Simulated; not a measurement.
# PtIn2, HSE06 with spin-orbit coupling: a self-consistent calculation at fixed positions

Program: an electronic-structure code (development build), plane waves with its own PAW datasets. The cell is a known structure type with other elements put in, then strained and with its atoms displaced. It was generated, and needn't be a real material.

## Input

Lengths are in Å, energies in eV and positions fractional. Keys for the starting density, mixing and convergence are left out.

```yaml
crystal:
  lattice:
    - [-0.084886, 3.442499, 3.481562]
    - [3.374358, -0.020787, 3.417464]
    - [3.432832, 3.436874, -0.079261]
  atoms:
    - { symbol: Pt, position: [0.014594, 0.981663, 0.076126] }
    - { symbol: In, position: [0.267429, 0.182528, 0.25696] }
    - { symbol: In, position: [0.773447, 0.787432, 0.739477] }
kpoints:
  mp_grid: { grid: [3, 3, 3], shift: [0, 0, 0] }
magnetization:
  noncollinear: true
  spin_orbit: true
scf:
  occupations: { method: fermi_dirac }
hamiltonian:
  pseudopotentials: { kind: paw_fr }
  xc: hse06
basis:
  ecutwfc: 420
```

## Result

The hybrid ran on the mesh above. Its free energy and density were then corrected to a 5×5×5 mesh, by adding the change that a PBE run showed between the two meshes.

- Free energy: -23736.9717 eV per cell, -7912.3239 eV per atom (its zero depends on the PAW datasets)
- Valence electrons: 44
- k-points at the start of the run: 14
- Spin: spinor wavefunctions, with every site's spin moment under 0.01 μB

Electrons near each atom are the smooth valence density's integral over a sphere (radii in Å: Pt 1.40, In 1.40). The spheres may overlap, only waves up to 11 Å⁻¹ are summed, and the values aren't ionic charges.

| Atom | Electrons |
|---|---|
| Pt 1 | 16.94 |
| In 2 | 11.38 |
| In 3 | 11.31 |

Long-wave Fourier components of the smooth valence density, as its integral over the cell times exp(-iG·r), in electrons:

| h k l | d, Å | Re | Im |
|---|---|---|---|
| 1 0 0 | 4.056 | 13.9 | -1.29 |
| 0 0 1 | 4.047 | 11.0 | -6.31 |
| 0 1 0 | 3.958 | 19.2 | 2.10 |
| 1 1 1 | 3.926 | 6.67 | -5.80 |
| 1 1 0 | 3.487 | -3.54 | 0.83 |
| 1 0 1 | 3.450 | -6.38 | -4.67 |
| 0 1 1 | 3.444 | -4.63 | -6.07 |
| 1 0 -1 | 2.502 | 20.6 | 1.59 |
| 0 1 -1 | 2.458 | 18.6 | 5.81 |
| 1 -1 0 | 2.447 | 19.9 | -4.36 |
| 2 1 1 | 2.447 | 18.8 | -6.25 |
| 1 1 2 | 2.428 | 16.8 | -6.98 |
| 1 2 1 | 2.401 | 17.7 | -2.14 |
| 1 1 -1 | 2.124 | 10.2 | 3.16 |

This state isn't known to be the ground state.
